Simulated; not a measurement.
# Sr6Ga2N6, r2SCAN: a self-consistent calculation at fixed positions

Program: an electronic-structure code (development build), plane waves with its own PAW datasets. The cell is a slab in vacuum. It was generated, and needn't be a real material.

## Input

Lengths are in Å, energies in eV and positions fractional. Keys for the starting density, mixing and convergence are left out.

```yaml
crystal:
  lattice:
    - [7.414801, 0.0, 0.0]
    - [-3.742364, -6.455971, 0.0]
    - [0.0, 0.0, 16.42258]
  atoms:
    - { symbol: Sr, position: [0.273889, 0.350165, 0.085892] }
    - { symbol: Sr, position: [0.360528, 0.079521, 0.249171] }
    - { symbol: Sr, position: [0.085891, 0.714873, 0.083815] }
    - { symbol: Sr, position: [0.737879, 0.668153, 0.24428] }
    - { symbol: Sr, position: [0.6418, 0.933633, 0.084377] }
    - { symbol: Sr, position: [0.924894, 0.287729, 0.243479] }
    - { symbol: Ga, position: [0.656113, 0.341786, 0.070238] }
    - { symbol: Ga, position: [0.358074, 0.661155, 0.2368] }
    - { symbol: "N", position: [0.399926, 0.095773, 0.076924] }
    - { symbol: "N", position: [0.102675, 0.683571, 0.235491] }
    - { symbol: "N", position: [0.700639, 0.623485, 0.079208] }
    - { symbol: "N", position: [0.607438, 0.887247, 0.246785] }
    - { symbol: "N", position: [0.928344, 0.315412, 0.078802] }
    - { symbol: "N", position: [0.3162, 0.386092, 0.237244] }
kpoints:
  mp_grid: { grid: [3, 3, 1], shift: [0.5, 0.0, 0.0] }
magnetization:
  spin_polarized: false
scf:
  occupations: { method: fermi_dirac }
  lower_state_search: "off"
hamiltonian:
  pseudopotentials: { kind: paw }
  xc: r2scan
basis:
  ecutwfc: 500
```

## Result

- Free energy: -31226.7306 eV per cell, -2230.4808 eV per atom (its zero depends on the PAW datasets)
- Energy extrapolated to zero smearing: -31226.7288 eV per cell
- Valence electrons: 116
- k-points at the start of the run: 5
- Spin: not polarised

Electrons near each atom are the smooth valence density's integral over a sphere (radii in Å: Sr 1.40, Ga 1.40, N 1.02). The spheres may overlap, only waves up to 11 Å⁻¹ are summed, and the values aren't ionic charges.

| Atom | Electrons |
|---|---|
| Sr 1 | 8.19 |
| Sr 2 | 8.10 |
| Sr 3 | 8.14 |
| Sr 4 | 8.20 |
| Sr 5 | 8.14 |
| Sr 6 | 8.11 |
| Ga 7 | 12.60 |
| Ga 8 | 13.05 |
| N 9 | 4.79 |
| N 10 | 4.75 |
| N 11 | 4.71 |
| N 12 | 4.90 |
| N 13 | 4.70 |
| N 14 | 4.79 |

Long-wave Fourier components of the smooth valence density, as the integral over the cell of the density times exp(-iG·r), in electrons:

| h k l | d, Å | Re | Im |
|---|---|---|---|
| 0 0 1 | 16.423 | 52.7 | -83.9 |
| 0 0 2 | 8.211 | -24.2 | -50.2 |
| 0 1 0 | 6.456 | -14.0 | 0.71 |
| 1 -1 0 | 6.445 | -10.2 | 1.60 |
| 1 0 0 | 6.415 | -14.7 | -0.18 |
| 0 1 1 | 6.008 | -1.16 | 2.41 |
| 0 1 -1 | 6.008 | -13.3 | -17.4 |
| 1 -1 1 | 6.000 | 1.25 | -0.72 |
| 1 -1 -1 | 6.000 | -12.8 | -14.0 |
| 1 0 1 | 5.975 | -11.4 | 17.2 |
| 1 0 -1 | 5.975 | -1.38 | -4.15 |
| 0 0 3 | 5.474 | -4.00 | -0.35 |
| 0 1 2 | 5.075 | -2.53 | -8.07 |
| 0 1 -2 | 5.075 | 7.50 | -22.6 |

This state isn't known to be the ground state.
